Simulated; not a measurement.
# Hf2Ge4, a composed functional: a self-consistent calculation at fixed positions

Program: an electronic-structure code (development build), plane waves with its own PAW datasets. The cell is strained, with displaced atoms. It was generated, and needn't be a real material.

## Input

Lengths are in Å, energies in eV and positions fractional. Keys for the starting density, mixing and convergence are left out.

```yaml
crystal:
  lattice:
    - [3.893811, 0.040961, 0.031588]
    - [1.866367, -7.578759, -0.205756]
    - [-0.031294, -0.111625, -3.842958]
  atoms:
    - { symbol: Hf, position: [0.093149, 0.794528, 0.7457] }
    - { symbol: Hf, position: [0.919465, 0.216327, 0.247635] }
    - { symbol: Ge, position: [0.753529, 0.494377, 0.76216] }
    - { symbol: Ge, position: [0.241709, 0.507437, 0.223427] }
    - { symbol: Ge, position: [0.459968, 0.124503, 0.801969] }
    - { symbol: Ge, position: [0.569083, 0.863679, 0.252182] }
kpoints:
  mp_grid: { grid: [5, 3, 5], shift: [0.5, 0.5, 0.5] }
magnetization:
  spin_polarized: false
scf:
  occupations: { method: fermi_dirac }
  lower_state_search: "off"
hamiltonian:
  pseudopotentials: { kind: paw }
  xc: { exchange: rpw86, correlation: lda }
basis:
  ecutwfc: 420
```

## Result

- Free energy: -49201.8962 eV per cell, -8200.3160 eV per atom (its zero depends on the PAW datasets)
- Energy extrapolated to zero smearing: -49201.8718 eV per cell
- Valence electrons: 108
- k-points at the start of the run: 38
- Spin: not polarised

Electrons near each atom are the smooth valence density's integral over a sphere (radii in Å: Hf 1.40, Ge 1.40). The spheres may overlap, only waves up to 11 Å⁻¹ are summed, and the values aren't ionic charges.

| Atom | Electrons |
|---|---|
| Hf 1 | 23.99 |
| Hf 2 | 23.99 |
| Ge 3 | 13.08 |
| Ge 4 | 13.08 |
| Ge 5 | 13.15 |
| Ge 6 | 13.16 |

Long-wave Fourier components of the smooth valence density, as its integral over the cell times exp(-iG·r), in electrons:

| h k l | d, Å | Re | Im |
|---|---|---|---|
| 0 1 0 | 7.588 | 3.43 | 0.41 |
| 0 0 1 | 3.838 | 5.82 | -0.46 |
| 0 2 0 | 3.794 | -14.7 | 2.03 |
| 1 0 0 | 3.789 | 14.2 | 0.54 |
| 1 1 0 | 3.752 | 8.75 | -1.01 |
| 0 1 1 | 3.507 | -21.4 | -1.92 |
| 0 1 -1 | 3.348 | 20.1 | -4.46 |
| 1 -1 0 | 3.116 | -20.0 | 1.03 |
| 1 2 0 | 3.055 | -24.1 | 2.04 |
| 0 2 1 | 2.780 | 3.54 | -1.03 |
| 1 0 -1 | 2.737 | -7.41 | -0.21 |
| 1 1 -1 | 2.684 | 9.96 | -0.81 |
| 1 1 1 | 2.682 | -15.0 | 4.57 |
| 1 0 1 | 2.658 | 1.72 | -2.25 |

This state isn't known to be the ground state.
